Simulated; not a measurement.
# Tl2Zn2F8, PBE: a self-consistent calculation at fixed positions

Program: an electronic-structure code (development build), plane waves with its own PAW datasets. The cell is a known structure type with other elements put in, then strained and with its atoms displaced. It was generated, and needn't be a real material.

## Input

Lengths are in Å, energies in eV and positions fractional. Keys for the starting density, mixing and convergence are left out.

```yaml
crystal:
  lattice:
    - [4.007564, -0.025184, 0.033025]
    - [2.047391, -6.844164, -0.083595]
    - [-0.04599, -0.080508, -5.519784]
  atoms:
    - { symbol: Tl, position: [0.879188, 0.284638, 0.542913] }
    - { symbol: Tl, position: [0.142558, 0.707358, 0.028111] }
    - { symbol: Zn, position: [0.406061, 0.159427, 0.996242] }
    - { symbol: Zn, position: [0.5729, 0.827058, 0.488549] }
    - { symbol: F, position: [0.303375, 0.397773, 0.806267] }
    - { symbol: F, position: [0.705857, 0.597878, 0.308947] }
    - { symbol: F, position: [0.373786, 0.340472, 0.281269] }
    - { symbol: F, position: [0.67472, 0.648685, 0.779891] }
    - { symbol: F, position: [0.460111, 0.062373, 0.684019] }
    - { symbol: F, position: [0.487328, 0.949628, 0.170829] }
    - { symbol: F, position: [0.918638, 0.155252, 0.002821] }
    - { symbol: F, position: [0.050278, 0.860675, 0.483723] }
kpoints:
  mp_grid: { grid: [5, 3, 3], shift: [0.0, 0.5, 0.0] }
magnetization:
  spin_polarized: false
scf:
  occupations: { method: fermi_dirac }
  lower_state_search: "off"
hamiltonian:
  pseudopotentials: { kind: paw }
  xc: pbe
basis:
  ecutwfc: 420
```

## Result

- Free energy: -35992.6716 eV per cell, -2999.3893 eV per atom (its zero depends on the PAW datasets)
- Energy extrapolated to zero smearing: -35992.5947 eV per cell
- Valence electrons: 106
- k-points at the start of the run: 23
- Spin: not polarised

Electrons near each atom are the smooth valence density's integral over a sphere (radii in Å: Tl 1.40, Zn 1.40, F 0.96). The spheres may overlap, only waves up to 11 Å⁻¹ are summed, and the values aren't ionic charges.

| Atom | Electrons |
|---|---|
| Tl 1 | 10.98 |
| Tl 2 | 11.03 |
| Zn 3 | 12.78 |
| Zn 4 | 12.11 |
| F 5 | 6.69 |
| F 6 | 6.69 |
| F 7 | 6.66 |
| F 8 | 6.67 |
| F 9 | 6.76 |
| F 10 | 6.84 |
| F 11 | 6.72 |
| F 12 | 6.71 |

Long-wave Fourier components of the smooth valence density, as its integral over the cell times exp(-iG·r), in electrons:

| h k l | d, Å | Re | Im |
|---|---|---|---|
| 0 1 0 | 6.829 | 7.76 | -0.94 |
| 0 0 1 | 5.517 | 0.64 | -0.08 |
| 0 1 1 | 4.355 | 6.20 | -9.22 |
| 0 1 -1 | 4.231 | -5.41 | -7.29 |
| 1 1 0 | 3.858 | -15.6 | -2.58 |
| 1 0 0 | 3.831 | -16.2 | -1.58 |
| 0 2 0 | 3.414 | -17.5 | -1.97 |
| 1 0 -1 | 3.184 | -0.72 | -17.6 |
| 1 1 -1 | 3.174 | -0.65 | 16.8 |
| 1 1 1 | 3.150 | -0.19 | 13.4 |
| 1 0 1 | 3.112 | -0.70 | -14.6 |
| 1 2 0 | 3.027 | -1.05 | -1.49 |
| 1 -1 0 | 2.989 | 0.34 | -2.93 |
| 0 2 1 | 2.942 | 7.28 | -26.2 |

This state isn't known to be the ground state.
